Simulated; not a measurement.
# HfBa2, PBE: a self-consistent calculation at fixed positions

Program: an electronic-structure code (development build), plane waves with its own PAW datasets. The cell is a known structure type with other elements put in, then strained and with its atoms displaced. It was generated, and needn't be a real material.

## Input

Lengths are in Å, energies in eV and positions fractional. Keys for the starting density, mixing and convergence are left out.

```yaml
crystal:
  lattice:
    - [0.001993, 4.165785, -0.000415]
    - [4.181821, 0.001993, 0.001029]
    - [2.090076, 2.084628, -7.42195]
  atoms:
    - { symbol: Hf, position: [0.887777, 0.998816, 0.053114] }
    - { symbol: Ba, position: [0.360975, 0.352184, 0.257544] }
    - { symbol: Ba, position: [0.628512, 0.571421, 0.730247] }
kpoints:
  mp_grid: { grid: [5, 5, 3], shift: [0.0, 0.5, 0.5] }
magnetization:
  spin_polarized: false
scf:
  occupations: { method: fermi_dirac }
  lower_state_search: "off"
hamiltonian:
  pseudopotentials: { kind: paw }
  xc: pbe
basis:
  ecutwfc: 420
```

## Result

- Free energy: -27617.9161 eV per cell, -9205.9720 eV per atom (its zero depends on the PAW datasets)
- Energy extrapolated to zero smearing: -27617.8284 eV per cell
- Valence electrons: 46
- k-points at the start of the run: 38
- Spin: not polarised

Electrons near each atom are the smooth valence density's integral over a sphere (radii in Å: Hf 1.40, Ba 1.40). The spheres may overlap, only waves up to 11 Å⁻¹ are summed, and the values aren't ionic charges.

| Atom | Electrons |
|---|---|
| Hf 1 | 23.80 |
| Ba 2 | 7.48 |
| Ba 3 | 7.37 |

Long-wave Fourier components of the smooth valence density, as its integral over the cell times exp(-iG·r), in electrons:

| h k l | d, Å | Re | Im |
|---|---|---|---|
| 0 0 1 | 7.422 | 21.4 | -7.99 |
| 0 1 0 | 4.026 | 12.5 | -1.75 |
| 0 1 1 | 4.025 | 13.5 | -8.12 |
| 1 0 1 | 4.011 | 11.8 | 6.84 |
| 1 0 0 | 4.011 | 8.51 | 12.9 |
| 0 0 2 | 3.711 | 6.05 | -12.7 |
| 0 1 -1 | 3.195 | 22.1 | 7.02 |
| 0 1 2 | 3.193 | 20.3 | -8.97 |
| 1 0 2 | 3.187 | 23.8 | 1.34 |
| 1 0 -1 | 3.187 | 15.0 | 15.4 |
| 1 1 1 | 2.953 | 22.1 | 8.34 |
| 1 -1 0 | 2.950 | 19.4 | 9.63 |
| 1 1 0 | 2.744 | 12.4 | 10.6 |
| 1 1 2 | 2.743 | 14.9 | 0.30 |

This state isn't known to be the ground state.
